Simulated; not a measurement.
# O2Cu2Cs2, PBE +U: a self-consistent calculation at fixed positions

Program: an electronic-structure code (development build), plane waves with its own PAW datasets. The cell matches entry 1536958 of the Crystallography Open Database, at 1.043 times its volume per atom.

## Input

Lengths are in Å, energies in eV and positions fractional. Keys for the starting density, mixing and convergence are left out.

```yaml
crystal:
  lattice:
    - [2.99101325, 5.19104825, 0.0]
    - [2.99101325, -5.19104825, 0.0]
    - [0.0, 0.0, -5.15758379]
  atoms:
    - { symbol: O, position: [0.8739, 0.1261, 0.75] }
    - { symbol: O, position: [0.1261, 0.8739, 0.25] }
    - { symbol: Cu, position: [0.0, 0.0, 0.0] }
    - { symbol: Cu, position: [0.0, 0.0, 0.5] }
    - { symbol: Cs, position: [0.3285, 0.6715, 0.75] }
    - { symbol: Cs, position: [0.6715, 0.3285, 0.25] }
kpoints:
  mp_grid: { grid: [4, 4, 4], shift: [0.5, 0.5, 0.0] }
magnetization:
  spin_polarized: true
scf:
  occupations: { method: fermi_dirac }
hamiltonian:
  pseudopotentials: { kind: paw }
  xc: pbe
  hubbard:
    projectors: all-electron-ortho-atomic
    sites: [{ species: Cu, l: d, u_eff: 2.4 }]
basis:
  ecutwfc: 420
```

## Result

- Free energy: -25726.8356 eV per cell, -4287.8059 eV per atom (its zero depends on the PAW datasets)
- Energy extrapolated to zero smearing: -25726.8355 eV per cell
- Valence electrons: 68
- k-points at the start of the run: 18
- Spin: collinear, with every site's spin moment under 0.01 μB

Electrons near each atom are the smooth valence density's integral over a sphere (radii in Å: O 0.95, Cu 1.40, Cs 1.40). The spheres may overlap, only waves up to 11 Å⁻¹ are summed, and the values aren't ionic charges.

| Atom | Electrons |
|---|---|
| O 1 | 5.62 |
| O 2 | 5.62 |
| Cu 3 | 19.13 |
| Cu 4 | 19.13 |
| Cs 5 | 6.71 |
| Cs 6 | 6.71 |

Long-wave Fourier components of the smooth valence density, as its integral over the cell times exp(-iG·r), in electrons:

| h k l | d, Å | Re | Im |
|---|---|---|---|
| 1 -1 0 | 5.191 | 27.6 | 0.00 |
| 1 0 0 | 5.183 | 36.7 | 0.00 |
| 0 1 0 | 5.183 | 36.7 | 0.00 |
| 1 -1 1 | 3.659 | -17.2 | 0.00 |
| 1 -1 -1 | 3.659 | 17.2 | 0.00 |
| 0 1 1 | 3.656 | -0.20 | 0.00 |
| 0 1 -1 | 3.656 | 0.20 | 0.00 |
| 1 0 1 | 3.656 | 0.20 | 0.00 |
| 1 0 -1 | 3.656 | -0.20 | 0.00 |
| 2 -1 0 | 2.995 | 28.4 | 0.00 |
| 1 -2 0 | 2.995 | 28.4 | 0.00 |
| 1 1 0 | 2.991 | 43.8 | 0.00 |
| 2 -2 0 | 2.595 | 17.4 | 0.00 |
| 2 0 0 | 2.592 | 24.5 | 0.00 |

This state isn't known to be the ground state.
